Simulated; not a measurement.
# Ti3As3P3, PBE with spin-orbit coupling: a self-consistent calculation at fixed positions

Program: an electronic-structure code (development build), plane waves with its own PAW datasets. The cell is a known structure type with other elements put in, then strained and with its atoms displaced. It was generated, and needn't be a real material.

## Input

Lengths are in Å, energies in eV and positions fractional. Keys for the starting density, mixing and convergence are left out.

```yaml
crystal:
  lattice:
    - [3.56553, 6.166518, -0.009936]
    - [-3.553261, 6.159435, 0.00054]
    - [-0.006135, -0.003177, 4.173668]
  atoms:
    - { symbol: Ti, position: [0.581381, 0.450348, 0.553555] }
    - { symbol: Ti, position: [0.402972, 0.98362, 0.452412] }
    - { symbol: Ti, position: [0.023157, 0.565675, 0.475875] }
    - { symbol: As, position: [0.953467, 0.056871, 0.495583] }
    - { symbol: As, position: [0.366823, 0.317173, 0.034711] }
    - { symbol: As, position: [0.645459, 0.688948, 0.050281] }
    - { symbol: P, position: [0.253012, 0.752528, 0.00775] }
    - { symbol: P, position: [0.755218, 0.016833, 0.987812] }
    - { symbol: P, position: [0.994999, 0.214366, 0.952614] }
kpoints:
  mp_grid: { grid: [3, 3, 4], shift: [0.0, 0.0, 0.5] }
magnetization:
  noncollinear: true
  spin_orbit: true
scf:
  occupations: { method: gaussian, width: 0.1363 }
hamiltonian:
  pseudopotentials: { kind: paw_fr }
  xc: pbe
basis:
  ecutwfc: 420
```

## Result

- Free energy: -24332.6770 eV per cell, -2703.6308 eV per atom (its zero depends on the PAW datasets)
- Energy extrapolated to zero smearing: -24332.6305 eV per cell
- Valence electrons: 96
- k-points at the start of the run: 18
- Spin: spinor wavefunctions, with every site's spin moment under 0.01 μB

Electrons near each atom are the smooth valence density's integral over a sphere (radii in Å: Ti 1.40, As 1.40, P 1.39). The spheres may overlap, only waves up to 11 Å⁻¹ are summed, and the values aren't ionic charges.

| Atom | Electrons |
|---|---|
| Ti 1 | 10.56 |
| Ti 2 | 10.55 |
| Ti 3 | 10.38 |
| As 4 | 14.16 |
| As 5 | 13.98 |
| As 6 | 14.05 |
| P 7 | 4.22 |
| P 8 | 4.29 |
| P 9 | 4.39 |

Long-wave Fourier components of the smooth valence density, as its integral over the cell times exp(-iG·r), in electrons:

| h k l | d, Å | Re | Im |
|---|---|---|---|
| 1 0 0 | 6.170 | -7.71 | 2.26 |
| 1 1 0 | 6.163 | 0.16 | -3.61 |
| 0 1 0 | 6.159 | -2.24 | -2.74 |
| 0 0 1 | 4.174 | -6.08 | -6.78 |
| 2 1 0 | 3.562 | 20.2 | 14.7 |
| 1 -1 0 | 3.559 | 18.5 | -1.02 |
| 1 2 0 | 3.555 | 21.7 | -16.2 |
| 1 0 -1 | 3.462 | -14.5 | -3.47 |
| 1 1 -1 | 3.458 | -11.6 | -4.06 |
| 0 1 1 | 3.458 | -5.64 | 0.44 |
| 1 1 1 | 3.453 | -13.0 | 11.9 |
| 0 1 -1 | 3.452 | -12.2 | 3.56 |
| 1 0 1 | 3.452 | -18.8 | 1.53 |
| 2 0 0 | 3.085 | 16.4 | 4.73 |

A later search on this cell and these settings reached a state 5.3 meV per atom lower, so the state above isn't the ground state.
